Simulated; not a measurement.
# Tl2S4Cr2, a composed functional +U: a self-consistent calculation at fixed positions

Program: an electronic-structure code (development build), plane waves with its own PAW datasets. The cell is a known structure type with other elements put in, at an estimated volume. It was generated, and needn't be a real material.

## Input

Lengths are in Å, energies in eV and positions fractional. Keys for the starting density, mixing and convergence are left out.

```yaml
crystal:
  lattice:
    - [0.0, 5.54314926, 0.0]
    - [5.54314926, 0.0, 0.0]
    - [2.77157512, 2.77157512, -5.54860276]
  atoms:
    - { symbol: Tl, position: [0.5, 0.5, 0.0] }
    - { symbol: Tl, position: [0.25, 0.75, 0.5] }
    - { symbol: S, position: [0.375, 0.315, 0.75] }
    - { symbol: S, position: [0.685, 0.125, 0.25] }
    - { symbol: S, position: [0.875, 0.935, 0.75] }
    - { symbol: S, position: [0.065, 0.625, 0.25] }
    - { symbol: Cr, position: [0.0, 0.0, 0.0] }
    - { symbol: Cr, position: [0.75, 0.25, 0.5] }
kpoints:
  mp_grid: { grid: [4, 4, 3], shift: [0.0, 0.0, 0.5] }
magnetization:
  spin_polarized: false
scf:
  occupations: { method: fermi_dirac }
  lower_state_search: "off"
hamiltonian:
  pseudopotentials: { kind: paw }
  xc: { exchange: r2scan, correlation: pbe }
  hubbard:
    projectors: all-electron-ortho-atomic
    sites: [{ species: Cr, l: d, u_eff: 2.44 }]
basis:
  ecutwfc: 500
```

## Result

- Free energy: -33298.0493 eV per cell, -4162.2562 eV per atom (its zero depends on the PAW datasets)
- Energy extrapolated to zero smearing: -33298.0018 eV per cell
- Valence electrons: 78
- k-points at the start of the run: 17
- Spin: not polarised

Electrons near each atom are the smooth valence density's integral over a sphere (radii in Å: Tl 1.40, S 1.32, Cr 1.40). The spheres may overlap, only waves up to 11 Å⁻¹ are summed, and the values aren't ionic charges.

| Atom | Electrons |
|---|---|
| Tl 1 | 11.37 |
| Tl 2 | 11.37 |
| S 3 | 5.61 |
| S 4 | 5.61 |
| S 5 | 5.61 |
| S 6 | 5.61 |
| Cr 7 | 13.75 |
| Cr 8 | 13.75 |

Eigenvalues of the Hubbard occupation matrices (for one spin):

- Cr 7 3d: 0.20 0.23 0.24 0.90 0.92
- Cr 8 3d: 0.20 0.23 0.24 0.90 0.92

Long-wave Fourier components of the smooth valence density, as its integral over the cell times exp(-iG·r), in electrons:

| h k l | d, Å | Re | Im |
|---|---|---|---|
| 0 1 0 | 4.959 | 4.17 | -4.17 |
| 0 1 1 | 4.959 | 4.17 | 4.17 |
| 1 0 0 | 4.959 | 4.17 | 4.17 |
| 1 0 1 | 4.959 | 4.17 | -4.17 |
| 1 -1 1 | 3.201 | 34.3 | 11.1 |
| 1 1 0 | 3.201 | 34.3 | 11.1 |
| 1 1 2 | 3.201 | 34.3 | -11.1 |
| 1 -1 -1 | 3.201 | 34.3 | -11.1 |
| 0 1 -1 | 3.077 | 0.94 | 0.94 |
| 0 1 2 | 3.077 | 0.94 | -0.94 |
| 1 0 2 | 3.077 | 0.94 | 0.94 |
| 1 0 -1 | 3.077 | 0.94 | -0.94 |
| 0 0 2 | 2.774 | 21.6 | 0.00 |
| 0 2 1 | 2.772 | 22.8 | 0.00 |

This state isn't known to be the ground state.
